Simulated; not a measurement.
# HSnSrGa, a composed functional: a self-consistent calculation at fixed positions

Program: an electronic-structure code (development build), plane waves with its own PAW datasets. The cell is a known structure type with other elements put in, at an estimated volume, with no exact symmetry. It was generated, and needn't be a real material.

## Input

Lengths are in Å, energies in eV and positions fractional. Keys for the starting density, mixing and convergence are left out.

```yaml
crystal:
  lattice:
    - [2.0846846, 3.76687813, 0.01580147]
    - [-2.1924518, 3.82909773, -0.01218749]
    - [0.03306221, 0.00246467, 5.11789501]
  atoms:
    - { symbol: H, position: [0.686338, 0.657872, 0.948413] }
    - { symbol: Sn, position: [0.333671, 0.310235, 0.450343] }
    - { symbol: Sr, position: [0.925409, 0.067455, 0.021729] }
    - { symbol: Ga, position: [0.590273, 0.735185, 0.534383] }
kpoints:
  mp_grid: { grid: [5, 5, 4], shift: [0.0, 0.0, 0.0] }
magnetization:
  spin_polarized: false
scf:
  occupations: { method: fermi_dirac }
  lower_state_search: "off"
hamiltonian:
  pseudopotentials: { kind: paw }
  xc: { exchange: { b88: 0.6, rpw86: 0.4 }, correlation: pbe }
basis:
  ecutwfc: 420
```

## Result

- Free energy: -13440.4189 eV per cell, -3360.1047 eV per atom (its zero depends on the PAW datasets)
- Energy extrapolated to zero smearing: -13440.4132 eV per cell
- Valence electrons: 38
- k-points at the start of the run: 51
- Spin: not polarised

Electrons near each atom are the smooth valence density's integral over a sphere (radii in Å: H 0.66, Sn 1.40, Sr 1.40, Ga 1.40). The spheres may overlap, only waves up to 11 Å⁻¹ are summed, and the values aren't ionic charges.

| Atom | Electrons |
|---|---|
| H 1 | 0.63 |
| Sn 2 | 12.62 |
| Sr 3 | 8.07 |
| Ga 4 | 12.29 |

Long-wave Fourier components of the smooth valence density, as its integral over the cell times exp(-iG·r), in electrons:

| h k l | d, Å | Re | Im |
|---|---|---|---|
| 0 0 1 | 5.118 | -13.7 | -1.80 |
| 1 1 0 | 3.797 | -5.38 | -1.79 |
| 0 1 0 | 3.772 | 0.25 | -0.67 |
| 1 0 0 | 3.681 | -8.56 | 0.45 |
| 0 1 -1 | 3.052 | 12.4 | -2.93 |
| 1 1 1 | 3.051 | 17.2 | 1.29 |
| 1 1 -1 | 3.047 | 9.21 | 1.43 |
| 0 1 1 | 3.021 | 2.74 | -2.82 |
| 1 0 1 | 3.005 | 12.1 | 3.71 |
| 1 0 -1 | 2.971 | 18.2 | 5.64 |
| 0 0 2 | 2.559 | 17.3 | -0.01 |
| 1 2 0 | 2.206 | 15.7 | -2.15 |
| 2 1 0 | 2.151 | 14.8 | 5.73 |
| 1 -1 0 | 2.138 | 12.2 | 6.87 |

This state isn't known to be the ground state.
